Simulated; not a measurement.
# TeSb, a composed functional: a self-consistent calculation at fixed positions

Program: an electronic-structure code (development build), plane waves with its own PAW datasets. The cell is a crystal's, with a point defect. It was generated, and needn't be a real material.

## Input

Lengths are in Å, energies in eV and positions fractional. Keys for the starting density, mixing and convergence are left out.

```yaml
crystal:
  lattice:
    - [-0.052928, 3.097304, 3.135333]
    - [3.188674, -0.076259, 3.158664]
    - [3.170116, 3.102076, -0.057701]
  atoms:
    - { symbol: Te, position: [0.057539, 0.007656, 0.979313] }
    - { symbol: Sb, position: [0.367249, 0.505578, 0.533989] }
kpoints:
  mp_grid: { grid: [5, 5, 5], shift: [0.5, 0.5, 0.0] }
magnetization:
  spin_polarized: false
scf:
  occupations: { method: gaussian, width: 0.1544 }
  lower_state_search: "off"
hamiltonian:
  pseudopotentials: { kind: paw }
  xc: { exchange: r2scan, correlation: pbesol }
basis:
  ecutwfc: 500
```

## Result

- Free energy: -13511.9012 eV per cell, -6755.9506 eV per atom (its zero depends on the PAW datasets)
- Energy extrapolated to zero smearing: -13511.8916 eV per cell
- Valence electrons: 31
- k-points at the start of the run: 63
- Spin: not polarised

Electrons near each atom are the smooth valence density's integral over a sphere (radii in Å: Te 1.40, Sb 1.40). The spheres may overlap, only waves up to 11 Å⁻¹ are summed, and the values aren't ionic charges.

| Atom | Electrons |
|---|---|
| Te 1 | 14.15 |
| Sb 2 | 13.08 |

Long-wave Fourier components of the smooth valence density, as its integral over the cell times exp(-iG·r), in electrons:

| h k l | d, Å | Re | Im |
|---|---|---|---|
| 0 1 0 | 3.709 | 0.67 | -0.18 |
| 0 0 1 | 3.680 | 0.81 | 3.59 |
| 1 0 0 | 3.672 | 3.32 | -11.4 |
| 1 1 1 | 3.591 | 1.92 | -8.53 |
| 0 1 1 | 3.205 | 18.9 | -1.47 |
| 1 1 0 | 3.175 | 15.5 | 2.68 |
| 1 0 1 | 3.136 | 17.0 | 3.07 |
| 1 0 -1 | 2.268 | 9.53 | 2.53 |
| 1 -1 0 | 2.268 | 11.0 | 2.99 |
| 0 1 -1 | 2.261 | 13.6 | -0.04 |
| 1 2 1 | 2.243 | 12.3 | 1.27 |
| 1 1 2 | 2.217 | 12.9 | 1.38 |
| 2 1 1 | 2.203 | 6.35 | 2.40 |
| 1 -1 -1 | 1.941 | 2.53 | -7.49 |

This state isn't known to be the ground state.
